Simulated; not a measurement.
# Os4Er2, PBE with spin-orbit coupling: a self-consistent calculation at fixed positions

Program: an electronic-structure code (development build), plane waves with its own PAW datasets. The cell is a known structure type with other elements put in, at an estimated volume. It was generated, and needn't be a real material.

## Input

Lengths are in Å, energies in eV and positions fractional. Keys for the starting density, mixing and convergence are left out.

```yaml
crystal:
  lattice:
    - [0.0, 3.7322659, 3.7322659]
    - [3.7322659, 0.0, 3.7322659]
    - [3.7322659, 3.7322659, 0.0]
  atoms:
    - { symbol: Os, position: [0.625, 0.625, 0.625], spin: 2, spin_axis: [-0.11972, 0.66194, -0.73994] }
    - { symbol: Os, position: [0.125, 0.625, 0.625], spin: 2, spin_axis: [-0.11972, 0.66194, -0.73994] }
    - { symbol: Os, position: [0.625, 0.625, 0.125], spin: 2, spin_axis: [-0.11972, 0.66194, -0.73994] }
    - { symbol: Os, position: [0.625, 0.125, 0.625], spin: 2, spin_axis: [-0.11972, 0.66194, -0.73994] }
    - { symbol: Er, position: [0.0, 0.0, 0.0], spin: 3, spin_axis: [-0.11972, 0.66194, -0.73994] }
    - { symbol: Er, position: [0.25, 0.25, 0.25], spin: 3, spin_axis: [-0.11972, 0.66194, -0.73994] }
kpoints:
  mp_grid: { grid: [4, 4, 4], shift: [0.0, 0.0, 0.0] }
magnetization:
  noncollinear: true
  spin_orbit: true
scf:
  occupations: { method: fermi_dirac }
hamiltonian:
  pseudopotentials: { kind: paw_fr }
  xc: pbe
basis:
  ecutwfc: 420
```

## Result

- Free energy: -69859.5087 eV per cell, -11643.2514 eV per atom (its zero depends on the PAW datasets)
- Energy extrapolated to zero smearing: -69859.3506 eV per cell
- Valence electrons: 108
- k-points at the start of the run: 36
- Spin: spinor wavefunctions
- Total spin moment of the cell: about (-3.2, 2.8, -2.2) μB

Electrons near each atom are the smooth valence density's integral over a sphere (radii in Å: Os 1.40, Er 1.40). The spheres may overlap, only waves up to 11 Å⁻¹ are summed, and the values aren't ionic charges. The spin moments are the program's own, under a smooth weight round each atom that overlaps its neighbours', so an atom can show some of a neighbour's spin and they needn't add up to the total.

| Atom | Electrons | Spin moment (x, y, z), μB |
|---|---|---|
| Os 1 | 15.08 | -0.01, 0.01, -0.01 |
| Os 2 | 15.08 | -0.01, 0.01, -0.01 |
| Os 3 | 15.08 | -0.01, 0.01, 0.00 |
| Os 4 | 15.08 | -0.01, 0.01, -0.01 |
| Er 5 | 20.10 | -1.55, 1.34, -1.05 |
| Er 6 | 20.10 | -1.55, 1.34, -1.05 |

Long-wave Fourier components of the smooth valence density, as the integral over the cell of the density times exp(-iG·r), in electrons:

| h k l | d, Å | Re | Im |
|---|---|---|---|
| 0 1 0 | 4.310 | 0.57 | -0.57 |
| 1 0 0 | 4.310 | 0.57 | -0.57 |
| 1 1 1 | 4.310 | 0.56 | 0.56 |
| 0 0 1 | 4.310 | 0.57 | -0.57 |
| 0 1 -1 | 2.639 | 26.2 | 0.00 |
| 1 0 -1 | 2.639 | 26.2 | 0.00 |
| 1 1 2 | 2.639 | 26.2 | 0.00 |
| 1 2 1 | 2.639 | 26.2 | 0.00 |
| 1 -1 0 | 2.639 | 26.2 | 0.00 |
| 2 1 1 | 2.639 | 26.2 | 0.00 |
| 2 2 1 | 2.251 | 20.3 | -20.3 |
| 0 1 2 | 2.251 | 20.3 | 20.3 |
| 0 2 1 | 2.251 | 20.3 | 20.3 |
| 1 0 2 | 2.251 | 20.3 | 20.3 |

This state isn't known to be the ground state. An open f shell has many self-consistent states, and a run often ends in a higher one.
